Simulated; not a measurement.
# Si2YbCr2, LDA: a self-consistent calculation at fixed positions

Program: an electronic-structure code (development build), plane waves with its own PAW datasets. The cell is a known structure type with other elements put in, at an estimated volume. It was generated, and needn't be a real material.

## Input

Lengths are in Å, energies in eV and positions fractional. Keys for the starting density, mixing and convergence are left out.

```yaml
crystal:
  lattice:
    - [0.0, 3.93404057, 0.0]
    - [3.93404057, 0.0, 0.0]
    - [1.96701979, 1.96701979, -4.87396756]
  atoms:
    - { symbol: Si, position: [0.375, 0.375, 0.25] }
    - { symbol: Si, position: [0.625, 0.625, 0.75] }
    - { symbol: Yb, position: [0.0, 0.0, 0.0] }
    - { symbol: Cr, position: [0.75, 0.25, 0.5] }
    - { symbol: Cr, position: [0.25, 0.75, 0.5] }
kpoints:
  mp_grid: { grid: [5, 5, 4], shift: [0.5, 0.5, 0.5] }
magnetization:
  spin_polarized: false
scf:
  occupations: { method: fermi_dirac }
  lower_state_search: "off"
hamiltonian:
  pseudopotentials: { kind: paw }
  xc: lda
basis:
  ecutwfc: 420
```

## Result

- Free energy: -21425.5785 eV per cell, -4285.1157 eV per atom (its zero depends on the PAW datasets)
- Energy extrapolated to zero smearing: -21425.4366 eV per cell
- Valence electrons: 60
- k-points at the start of the run: 30
- Spin: not polarised

Electrons near each atom are the smooth valence density's integral over a sphere (radii in Å: Si 1.40, Yb 1.40, Cr 1.40). The spheres may overlap, only waves up to 11 Å⁻¹ are summed, and the values aren't ionic charges.

| Atom | Electrons |
|---|---|
| Si 1 | 4.01 |
| Si 2 | 4.01 |
| Yb 3 | 22.15 |
| Cr 4 | 13.90 |
| Cr 5 | 13.90 |

Long-wave Fourier components of the smooth valence density, as its integral over the cell times exp(-iG·r), in electrons:

| h k l | d, Å | Re | Im |
|---|---|---|---|
| 0 0 1 | 4.874 | -3.51 | 0.00 |
| 0 1 0 | 3.648 | 15.8 | 0.00 |
| 0 1 1 | 3.648 | 15.8 | 0.00 |
| 1 0 0 | 3.648 | 15.8 | 0.00 |
| 1 0 1 | 3.648 | 15.8 | 0.00 |
| 1 1 1 | 2.782 | -0.41 | 0.00 |
| 1 -1 0 | 2.782 | -0.41 | 0.00 |
| 0 1 2 | 2.505 | 15.4 | 0.00 |
| 0 1 -1 | 2.505 | 15.4 | 0.00 |
| 1 0 -1 | 2.505 | 15.4 | 0.00 |
| 1 0 2 | 2.505 | 15.4 | 0.00 |
| 0 0 2 | 2.437 | 29.1 | 0.00 |
| 1 1 0 | 2.416 | 29.9 | 0.00 |
| 1 1 2 | 2.416 | 29.9 | 0.00 |

This state isn't known to be the ground state.
